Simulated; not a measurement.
# Zn24, r2SCAN: a self-consistent calculation at fixed positions

Program: an electronic-structure code (development build), plane waves with its own PAW datasets. The cell is a slab in vacuum. It was generated, and needn't be a real material.

## Input

Lengths are in Å, energies in eV and positions fractional. Keys for the starting density, mixing and convergence are left out.

```yaml
crystal:
  lattice:
    - [2.687941, 0.0, 0.0]
    - [0.002434, -4.932272, 0.0]
    - [0.0, 0.0, 43.48724805]
  atoms:
    - { symbol: Zn, position: [0.979153, 0.283999, 0.20760859] }
    - { symbol: Zn, position: [0.579995, 0.276599, 0.27091273] }
    - { symbol: Zn, position: [0.06406, 0.288273, 0.32387418] }
    - { symbol: Zn, position: [0.281343, 0.283969, 0.37373748] }
    - { symbol: Zn, position: [0.915681, 0.331647, 0.42369893] }
    - { symbol: Zn, position: [0.452355, 0.282936, 0.47755521] }
    - { symbol: Zn, position: [0.743212, 0.250182, 0.53698117] }
    - { symbol: Zn, position: [0.351982, 0.288402, 0.59875419] }
    - { symbol: Zn, position: [0.829908, 0.282724, 0.63801888] }
    - { symbol: Zn, position: [0.358042, 0.371943, 0.69653511] }
    - { symbol: Zn, position: [0.874909, 0.267792, 0.7497779] }
    - { symbol: Zn, position: [0.333767, 0.330496, 0.8045404] }
    - { symbol: Zn, position: [0.466883, 0.795764, 0.1954596] }
    - { symbol: Zn, position: [0.900671, 0.796515, 0.25284086] }
    - { symbol: Zn, position: [0.309662, 0.702514, 0.30923088] }
    - { symbol: Zn, position: [0.93054, 0.78711, 0.35324404] }
    - { symbol: Zn, position: [0.321509, 0.74585, 0.41245528] }
    - { symbol: Zn, position: [0.062507, 0.811406, 0.46451051] }
    - { symbol: Zn, position: [0.470197, 0.841833, 0.51785408] }
    - { symbol: Zn, position: [0.93952, 0.799249, 0.56269721] }
    - { symbol: Zn, position: [0.340969, 0.804312, 0.61579188] }
    - { symbol: Zn, position: [0.832405, 0.804188, 0.67986202] }
    - { symbol: Zn, position: [0.515733, 0.738597, 0.72455703] }
    - { symbol: Zn, position: [0.744763, 0.798998, 0.78441595] }
kpoints:
  mp_grid: { grid: [7, 4, 1], shift: [0.0, 0.5, 0.0] }
magnetization:
  spin_polarized: false
scf:
  occupations: { method: fermi_dirac }
  lower_state_search: "off"
hamiltonian:
  pseudopotentials: { kind: paw }
  xc: r2scan
efield:
  axis: 3
  dipole_correction: true
basis:
  ecutwfc: 500
```

## Result

- Free energy: -79809.2133 eV per cell, -3325.3839 eV per atom (its zero depends on the PAW datasets)
- Energy extrapolated to zero smearing: -79809.1110 eV per cell
- Valence electrons: 288
- k-points at the start of the run: 14
- Spin: not polarised

Electrons near each atom are the smooth valence density's integral over a sphere (radii in Å: Zn 1.40). The spheres may overlap, only waves up to 11 Å⁻¹ are summed, and the values aren't ionic charges.

| Atom | Electrons |
|---|---|
| Zn 1 | 11.05 |
| Zn 2 | 11.20 |
| Zn 3 | 11.56 |
| Zn 4 | 11.43 |
| Zn 5 | 11.48 |
| Zn 6 | 11.29 |
| Zn 7 | 11.34 |
| Zn 8 | 11.72 |
| Zn 9 | 11.61 |
| Zn 10 | 11.46 |
| Zn 11 | 11.23 |
| Zn 12 | 11.08 |
| Zn 13 | 11.05 |
| Zn 14 | 11.18 |
| Zn 15 | 11.60 |
| Zn 16 | 11.45 |
| Zn 17 | 11.38 |
| Zn 18 | 11.35 |
| Zn 19 | 11.55 |
| Zn 20 | 11.48 |
| Zn 21 | 11.33 |
| Zn 22 | 11.47 |
| Zn 23 | 11.62 |
| Zn 24 | 11.10 |

Long-wave Fourier components of the smooth valence density, as its integral over the cell times exp(-iG·r), in electrons:

| h k l | d, Å | Re | Im |
|---|---|---|---|
| 0 0 1 | 43.487 | -130 | -1.07 |
| 0 0 2 | 21.744 | -53.9 | 0.60 |
| 0 0 3 | 14.496 | 13.0 | -1.36 |
| 0 0 4 | 10.872 | 29.0 | -1.19 |
| 0 0 5 | 8.697 | 17.6 | 6.13 |
| 0 0 6 | 7.248 | -5.14 | -0.93 |
| 0 0 7 | 6.213 | -17.1 | -8.76 |
| 0 0 8 | 5.436 | -16.2 | 6.14 |
| 0 1 0 | 4.932 | -6.69 | 1.00 |
| 0 1 1 | 4.901 | 2.44 | -2.24 |
| 0 1 -1 | 4.901 | -6.01 | 0.54 |
| 0 0 9 | 4.832 | 4.87 | 2.71 |
| 0 1 2 | 4.810 | 17.8 | -11.1 |
| 0 1 -2 | 4.810 | 9.57 | 9.98 |

This state isn't known to be the ground state.
